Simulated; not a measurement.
# C2Br6H2, a composed functional: a self-consistent calculation at fixed positions

Program: an electronic-structure code (development build), plane waves with its own PAW datasets. The cell is a crystal's, with a point defect. It was generated, and needn't be a real material.

## Input

Lengths are in Å, energies in eV and positions fractional. Keys for the starting density, mixing and convergence are left out.

```yaml
crystal:
  lattice:
    - [3.09946, 5.542913, 0.331293]
    - [-3.104586, 5.545872, 0.389553]
    - [-0.067125, 0.479507, 6.874441]
  atoms:
    - { symbol: C, position: [0.680291, 0.95647, 0.021085] }
    - { symbol: Br, position: [0.058317, 0.637081, 0.515489] }
    - { symbol: Br, position: [0.374545, 0.699415, 0.002324] }
    - { symbol: Br, position: [0.302648, 0.050411, 0.49811] }
    - { symbol: Br, position: [0.950356, 0.359955, 0.99347] }
    - { symbol: Br, position: [0.596344, 0.325088, 0.492751] }
    - { symbol: Br, position: [0.665527, 0.66794, 0.087053] }
    - { symbol: C, position: [0.308528, 0.338521, 0.597253] }
    - { symbol: H, position: [0.675608, 0.64087, 0.238216] }
    - { symbol: H, position: [0.313472, 0.341269, 0.730036] }
kpoints:
  mp_grid: { grid: [2, 2, 2], shift: [0, 0, 0] }
magnetization:
  spin_polarized: false
scf:
  occupations: { method: fermi_dirac }
hamiltonian:
  pseudopotentials: { kind: paw }
  xc:
    exchange: pbe
    correlation: pbe
    exx: { coeff: 0.48, omega: 0.159 }
basis:
  ecutwfc: 420
```

## Result

The hybrid ran on the mesh above. Its free energy and density were then corrected to a 4×4×3 mesh, by adding the change that a PBE run showed between the two meshes.

- Free energy: -17230.8670 eV per cell, -1723.0867 eV per atom (its zero depends on the PAW datasets)
- Valence electrons: 52
- k-points at the start of the run: 8
- Spin: not polarised

Electrons near each atom are the smooth valence density's integral over a sphere (radii in Å: C 1.06, Br 1.40, H 0.66). The spheres may overlap, only waves up to 11 Å⁻¹ are summed, and the values aren't ionic charges.

| Atom | Electrons |
|---|---|
| C 1 | 3.37 |
| Br 2 | 6.40 |
| Br 3 | 6.63 |
| Br 4 | 6.09 |
| Br 5 | 6.57 |
| Br 6 | 6.33 |
| Br 7 | 8.11 |
| C 8 | 4.37 |
| H 9 | 1.21 |
| H 10 | 1.14 |

Long-wave Fourier components of the smooth valence density, as its integral over the cell times exp(-iG·r), in electrons:

| h k l | d, Å | Re | Im |
|---|---|---|---|
| 0 0 1 | 6.828 | -0.19 | -1.00 |
| 1 1 0 | 5.506 | -5.30 | -3.05 |
| 1 0 0 | 5.407 | -5.70 | -1.47 |
| 0 1 0 | 5.402 | -7.38 | 1.05 |
| 1 1 1 | 4.598 | -4.37 | -12.4 |
| 0 1 1 | 4.418 | 3.35 | 8.60 |
| 1 0 1 | 4.344 | 5.05 | 11.5 |
| 1 0 -1 | 4.141 | -5.20 | 8.15 |
| 0 1 -1 | 4.076 | -5.02 | 9.04 |
| 1 1 -1 | 4.030 | 4.20 | -10.8 |
| 0 0 2 | 3.414 | 20.6 | -6.60 |
| 2 1 0 | 3.160 | -2.53 | 0.57 |
| 1 2 0 | 3.158 | -0.81 | -0.26 |
| 1 -1 0 | 3.102 | -1.08 | -0.24 |

This state isn't known to be the ground state.
